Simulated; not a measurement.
# PdN2F6Cl, r2SCAN: a self-consistent calculation at fixed positions

Program: an electronic-structure code (development build), plane waves with its own PAW datasets. The cell is a crystal's, with a point defect. It was generated, and needn't be a real material.

## Input

Lengths are in Å, energies in eV and positions fractional. Keys for the starting density, mixing and convergence are left out.

```yaml
crystal:
  lattice:
    - [3.246611, 5.642285, 0.002429]
    - [-3.292053, 5.668521, 0.007082]
    - [-0.00362, 0.004273, 5.112407]
  atoms:
    - { symbol: Pd, position: [0.00038, 0.006051, 0.001169] }
    - { symbol: "N", position: [0.650235, 0.676375, 0.712267] }
    - { symbol: "N", position: [0.332893, 0.309995, 0.323203] }
    - { symbol: F, position: [0.324749, 0.820514, 0.223048] }
    - { symbol: F, position: [0.841897, 0.324692, 0.234975] }
    - { symbol: F, position: [0.862751, 0.831, 0.226389] }
    - { symbol: F, position: [0.146215, 0.167721, 0.773595] }
    - { symbol: F, position: [0.162889, 0.701298, 0.77025] }
    - { symbol: F, position: [0.674189, 0.170169, 0.767164] }
    - { symbol: Cl, position: [0.506507, 0.534652, 0.992387] }
kpoints:
  mp_grid: { grid: [3, 3, 4], shift: [0.0, 0.5, 0.5] }
magnetization:
  spin_polarized: false
scf:
  occupations: { method: fermi_dirac, width: 0.0446 }
  lower_state_search: "off"
hamiltonian:
  pseudopotentials: { kind: paw }
  xc: r2scan
basis:
  ecutwfc: 500
```

## Result

- Free energy: -13670.1690 eV per cell, -1367.0169 eV per atom (its zero depends on the PAW datasets)
- Energy extrapolated to zero smearing: -13670.0881 eV per cell
- Valence electrons: 77
- k-points at the start of the run: 18
- Spin: not polarised

Electrons near each atom are the smooth valence density's integral over a sphere (radii in Å: Pd 1.40, N 1.02, F 0.96, Cl 1.28). The spheres may overlap, only waves up to 11 Å⁻¹ are summed, and the values aren't ionic charges.

| Atom | Electrons |
|---|---|
| Pd 1 | 16.81 |
| N 2 | 3.97 |
| N 3 | 3.89 |
| F 4 | 6.56 |
| F 5 | 6.54 |
| F 6 | 6.55 |
| F 7 | 6.55 |
| F 8 | 6.55 |
| F 9 | 6.52 |
| Cl 10 | 5.77 |

Long-wave Fourier components of the smooth valence density, as its integral over the cell times exp(-iG·r), in electrons:

| h k l | d, Å | Re | Im |
|---|---|---|---|
| 0 1 0 | 5.681 | 14.1 | 1.00 |
| 1 1 0 | 5.655 | 26.2 | -2.84 |
| 1 0 0 | 5.641 | 14.6 | -0.34 |
| 0 0 1 | 5.112 | 22.3 | 0.62 |
| 0 1 1 | 3.804 | 14.9 | 2.33 |
| 0 1 -1 | 3.796 | 7.34 | 1.12 |
| 1 1 1 | 3.796 | 17.1 | -1.37 |
| 1 1 -1 | 3.789 | 21.8 | -3.10 |
| 1 0 -1 | 3.789 | 8.07 | 1.62 |
| 1 0 1 | 3.787 | 14.4 | -0.97 |
| 1 2 0 | 3.277 | 4.16 | 4.49 |
| 1 -1 0 | 3.269 | 10.7 | 0.28 |
| 2 1 0 | 3.255 | 4.29 | 0.48 |
| 0 2 0 | 2.840 | -9.22 | -1.54 |

This state isn't known to be the ground state.
